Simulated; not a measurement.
# Hg2Sr, PBE: a self-consistent calculation at fixed positions

Program: an electronic-structure code (development build), plane waves with its own PAW datasets. The cell is disordered. It was generated, and needn't be a real material.

## Input

Lengths are in Å, energies in eV and positions fractional. Keys for the starting density, mixing and convergence are left out.

```yaml
crystal:
  lattice:
    - [4.472622, 0.377787, -0.141145]
    - [-0.063743, 4.826388, 0.713855]
    - [-0.347879, 0.128712, 3.98442]
  atoms:
    - { symbol: Hg, position: [0.912673, 0.142936, 0.371231] }
    - { symbol: Hg, position: [0.2943, 0.246098, 0.898567] }
    - { symbol: Sr, position: [0.485591, 0.679169, 0.349119] }
kpoints:
  mp_grid: { grid: [4, 4, 5], shift: [0.0, 0.0, 0.0] }
magnetization:
  spin_polarized: false
scf:
  occupations: { method: fermi_dirac }
  lower_state_search: "off"
hamiltonian:
  pseudopotentials: { kind: paw }
  xc: pbe
basis:
  ecutwfc: 420
```

## Result

- Free energy: -31171.3163 eV per cell, -10390.4388 eV per atom (its zero depends on the PAW datasets)
- Energy extrapolated to zero smearing: -31171.2924 eV per cell
- Valence electrons: 50
- k-points at the start of the run: 42
- Spin: not polarised

Electrons near each atom are the smooth valence density's integral over a sphere (radii in Å: Hg 1.40, Sr 1.40). The spheres may overlap, only waves up to 11 Å⁻¹ are summed, and the values aren't ionic charges.

| Atom | Electrons |
|---|---|
| Hg 1 | 18.70 |
| Hg 2 | 18.74 |
| Sr 3 | 8.10 |

Long-wave Fourier components of the smooth valence density, as its integral over the cell times exp(-iG·r), in electrons:

| h k l | d, Å | Re | Im |
|---|---|---|---|
| 0 1 0 | 4.782 | 7.65 | -23.0 |
| 1 0 0 | 4.444 | 2.63 | -7.60 |
| 0 0 1 | 3.904 | -1.80 | -6.77 |
| 1 1 0 | 3.409 | 2.35 | -5.63 |
| 0 1 1 | 3.348 | -0.11 | -10.5 |
| 1 0 -1 | 3.141 | -19.6 | -8.28 |
| 1 -1 0 | 3.121 | 15.5 | 13.4 |
| 0 1 -1 | 2.779 | -7.16 | -1.65 |
| 1 0 1 | 2.761 | 3.76 | -18.5 |
| 1 -1 -1 | 2.739 | -6.47 | -17.2 |
| 1 1 1 | 2.613 | -23.8 | -8.56 |
| 1 1 -1 | 2.525 | -9.32 | 21.2 |
| 0 2 0 | 2.391 | -14.2 | -12.7 |
| 0 2 1 | 2.235 | -12.8 | 4.72 |

This state isn't known to be the ground state.
